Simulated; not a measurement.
# Y8As6, PBE: a self-consistent calculation at fixed positions

Program: an electronic-structure code (development build), plane waves with its own PAW datasets. The cell is a known structure type with other elements put in, then strained and with its atoms displaced. It was generated, and needn't be a real material.

## Input

Lengths are in Å, energies in eV and positions fractional. Keys for the starting density, mixing and convergence are left out.

```yaml
crystal:
  lattice:
    - [-4.180629, 4.489853, 4.2899]
    - [4.353725, -4.748018, 4.721161]
    - [4.222073, 4.789463, -4.548065]
  atoms:
    - { symbol: "Y", position: [0.074269, 0.113535, 0.124545] }
    - { symbol: "Y", position: [0.820283, 0.496437, 0.024428] }
    - { symbol: "Y", position: [0.588387, 0.026469, 0.392558] }
    - { symbol: "Y", position: [0.984454, 0.824557, 0.481689] }
    - { symbol: "Y", position: [0.367321, 0.486128, 0.971478] }
    - { symbol: "Y", position: [0.66946, 0.682656, 0.613087] }
    - { symbol: "Y", position: [0.97423, 0.390722, 0.485654] }
    - { symbol: "Y", position: [0.478785, 0.001292, 0.853905] }
    - { symbol: As, position: [0.309539, 0.648825, 0.375319] }
    - { symbol: As, position: [0.373687, 0.258671, 0.625045] }
    - { symbol: As, position: [0.764685, 0.907067, 0.205327] }
    - { symbol: As, position: [0.146671, 0.766015, 0.879087] }
    - { symbol: As, position: [0.650032, 0.414513, 0.242913] }
    - { symbol: As, position: [0.86048, 0.107217, 0.759726] }
kpoints:
  mp_grid: { grid: [3, 3, 3], shift: [0.5, 0.5, 0.0] }
magnetization:
  spin_polarized: false
scf:
  occupations: { method: fermi_dirac }
  lower_state_search: "off"
hamiltonian:
  pseudopotentials: { kind: paw }
  xc: pbe
basis:
  ecutwfc: 420
```

## Result

- Free energy: -59937.8340 eV per cell, -4281.2739 eV per atom (its zero depends on the PAW datasets)
- Energy extrapolated to zero smearing: -59937.6180 eV per cell
- Valence electrons: 178
- k-points at the start of the run: 14
- Spin: not polarised

Electrons near each atom are the smooth valence density's integral over a sphere (radii in Å: Y 1.40, As 1.40). The spheres may overlap, only waves up to 11 Å⁻¹ are summed, and the values aren't ionic charges.

| Atom | Electrons |
|---|---|
| Y 1 | 8.86 |
| Y 2 | 8.99 |
| Y 3 | 9.17 |
| Y 4 | 9.06 |
| Y 5 | 8.91 |
| Y 6 | 9.04 |
| Y 7 | 8.98 |
| Y 8 | 8.90 |
| As 9 | 14.10 |
| As 10 | 14.08 |
| As 11 | 14.44 |
| As 12 | 14.13 |
| As 13 | 14.41 |
| As 14 | 14.23 |

Long-wave Fourier components of the smooth valence density, as its integral over the cell times exp(-iG·r), in electrons:

| h k l | d, Å | Re | Im |
|---|---|---|---|
| 0 1 -1 | 6.646 | -5.11 | -11.7 |
| 0 1 0 | 6.332 | 2.99 | 5.11 |
| 0 0 1 | 6.327 | -6.45 | -4.25 |
| 1 0 0 | 6.279 | -1.59 | 13.0 |
| 1 -1 0 | 6.258 | 3.10 | 3.93 |
| 1 0 -1 | 6.085 | -11.0 | -4.82 |
| 1 -1 1 | 4.634 | 3.64 | -9.63 |
| 1 1 -1 | 4.497 | 18.4 | -1.59 |
| 1 -1 -1 | 4.285 | -6.08 | -2.50 |
| 1 -2 1 | 3.797 | -9.97 | -15.9 |
| 0 2 -1 | 3.775 | 2.81 | 24.4 |
| 0 1 -2 | 3.772 | 3.85 | 8.13 |
| 1 0 1 | 3.684 | 21.7 | 5.32 |
| 1 1 -2 | 3.682 | -2.85 | -29.5 |

This state isn't known to be the ground state.
